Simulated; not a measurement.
# Fe4B4, a composed functional: a self-consistent calculation at fixed positions

Program: an electronic-structure code (development build), plane waves with its own PAW datasets. The cell is strained, with displaced atoms. It was generated, and needn't be a real material.

## Input

Lengths are in Å, energies in eV and positions fractional. Keys for the starting density, mixing and convergence are left out.

```yaml
crystal:
  lattice:
    - [4.102748, 0.01481, -0.011766]
    - [0.020079, 5.445027, 0.006576]
    - [-0.008553, 0.003526, 2.943248]
  atoms:
    - { symbol: Fe, position: [0.126576, 0.163847, 0.213928] }
    - { symbol: Fe, position: [0.831304, 0.831078, 0.746638] }
    - { symbol: Fe, position: [0.594056, 0.306181, 0.718732] }
    - { symbol: Fe, position: [0.400018, 0.637731, 0.288322] }
    - { symbol: B, position: [0.623475, 0.033643, 0.27811] }
    - { symbol: B, position: [0.414127, 0.965336, 0.737496] }
    - { symbol: B, position: [0.104203, 0.470316, 0.724112] }
    - { symbol: B, position: [0.906421, 0.555102, 0.254512] }
kpoints:
  mp_grid: { grid: [5, 4, 6], shift: [0.5, 0.0, 0.0] }
magnetization:
  spin_polarized: false
scf:
  occupations: { method: cold, width: 0.0145 }
  lower_state_search: "off"
hamiltonian:
  pseudopotentials: { kind: paw }
  xc: { exchange: r2scan, correlation: pbesol }
basis:
  ecutwfc: 500
```

## Result

- Free energy: -18586.4662 eV per cell, -2323.3083 eV per atom (its zero depends on the PAW datasets)
- Energy extrapolated to zero smearing: -18586.4662 eV per cell
- Valence electrons: 76
- k-points at the start of the run: 62
- Spin: not polarised

Electrons near each atom are the smooth valence density's integral over a sphere (radii in Å: Fe 1.40, B 1.15). The spheres may overlap, only waves up to 11 Å⁻¹ are summed, and the values aren't ionic charges.

| Atom | Electrons |
|---|---|
| Fe 1 | 16.33 |
| Fe 2 | 16.78 |
| Fe 3 | 16.56 |
| Fe 4 | 16.49 |
| B 5 | 3.65 |
| B 6 | 3.62 |
| B 7 | 3.44 |
| B 8 | 3.42 |

Long-wave Fourier components of the smooth valence density, as its integral over the cell times exp(-iG·r), in electrons:

| h k l | d, Å | Re | Im |
|---|---|---|---|
| 0 1 0 | 5.445 | 0.21 | -1.92 |
| 1 0 0 | 4.103 | -5.90 | 1.98 |
| 1 1 0 | 3.288 | 7.10 | 3.49 |
| 1 -1 0 | 3.265 | 17.1 | 3.37 |
| 0 0 1 | 2.943 | -3.33 | 0.41 |
| 0 2 0 | 2.723 | -16.5 | -4.38 |
| 0 1 1 | 2.592 | 3.00 | 0.75 |
| 0 1 -1 | 2.587 | 3.79 | -5.06 |
| 1 0 -1 | 2.398 | 29.3 | 0.96 |
| 1 0 1 | 2.385 | -19.2 | -3.87 |
| 1 2 0 | 2.276 | -19.4 | -3.99 |
| 1 -2 0 | 2.261 | 22.6 | -4.54 |
| 1 1 -1 | 2.196 | 19.4 | 1.21 |
| 1 -1 -1 | 2.193 | -16.7 | 2.35 |

This state isn't known to be the ground state.
